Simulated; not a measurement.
# B2Ni4, PBE: a self-consistent calculation at fixed positions

Program: an electronic-structure code (development build), plane waves with its own PAW datasets. The cell is strained, with displaced atoms. It was generated, and needn't be a real material.

## Input

Lengths are in Å, energies in eV and positions fractional. Keys for the starting density, mixing and convergence are left out.

```yaml
crystal:
  lattice:
    - [-2.510813, 2.519779, 2.126805]
    - [2.50783, -2.533767, 2.139739]
    - [2.504065, 2.527019, -2.143244]
  atoms:
    - { symbol: B, position: [0.234238, 0.248338, 0.000222] }
    - { symbol: B, position: [0.777874, 0.776659, 0.015159] }
    - { symbol: Ni, position: [0.653238, 0.20537, 0.822041] }
    - { symbol: Ni, position: [0.155794, 0.317563, 0.471956] }
    - { symbol: Ni, position: [0.334195, 0.846019, 0.148619] }
    - { symbol: Ni, position: [0.819316, 0.66841, 0.481454] }
kpoints:
  mp_grid: { grid: [6, 6, 5], shift: [0.5, 0.0, 0.5] }
magnetization:
  spin_polarized: false
scf:
  occupations: { method: gaussian, width: 0.2048 }
  lower_state_search: "off"
hamiltonian:
  pseudopotentials: { kind: paw }
  xc: pbe
basis:
  ecutwfc: 420
```

## Result

- Free energy: -23672.2644 eV per cell, -3945.3774 eV per atom (its zero depends on the PAW datasets)
- Energy extrapolated to zero smearing: -23672.2247 eV per cell
- Valence electrons: 78
- k-points at the start of the run: 90
- Spin: not polarised

Electrons near each atom are the smooth valence density's integral over a sphere (radii in Å: B 1.15, Ni 1.38). The spheres may overlap, only waves up to 11 Å⁻¹ are summed, and the values aren't ionic charges.

| Atom | Electrons |
|---|---|
| B 1 | 3.08 |
| B 2 | 3.15 |
| Ni 3 | 18.20 |
| Ni 4 | 18.30 |
| Ni 5 | 18.27 |
| Ni 6 | 18.25 |

Long-wave Fourier components of the smooth valence density, as the integral over the cell of the density times exp(-iG·r), in electrons:

| h k l | d, Å | Re | Im |
|---|---|---|---|
| 1 -1 0 | 3.561 | -8.84 | -5.14 |
| 0 0 1 | 3.551 | -10.5 | -3.07 |
| 0 1 -1 | 3.269 | -1.53 | 2.54 |
| 1 0 -1 | 3.251 | -0.37 | 0.25 |
| 1 0 0 | 3.248 | -0.93 | 0.48 |
| 0 1 0 | 3.247 | -0.55 | -2.53 |
| 1 -1 1 | 2.523 | -20.6 | -5.35 |
| 1 -1 -1 | 2.506 | -27.6 | 0.11 |
| 1 1 -1 | 2.133 | 42.3 | -5.13 |
| 1 -2 1 | 1.999 | 32.8 | 8.83 |
| 0 1 -2 | 1.996 | -29.8 | 9.70 |
| 2 -1 0 | 1.990 | 33.7 | 5.53 |
| 1 -2 0 | 1.989 | -26.6 | -2.05 |
| 1 0 -2 | 1.988 | 29.4 | -4.91 |

This state isn't known to be the ground state. Spin polarisation was switched off, and a magnetic state may lie much lower.
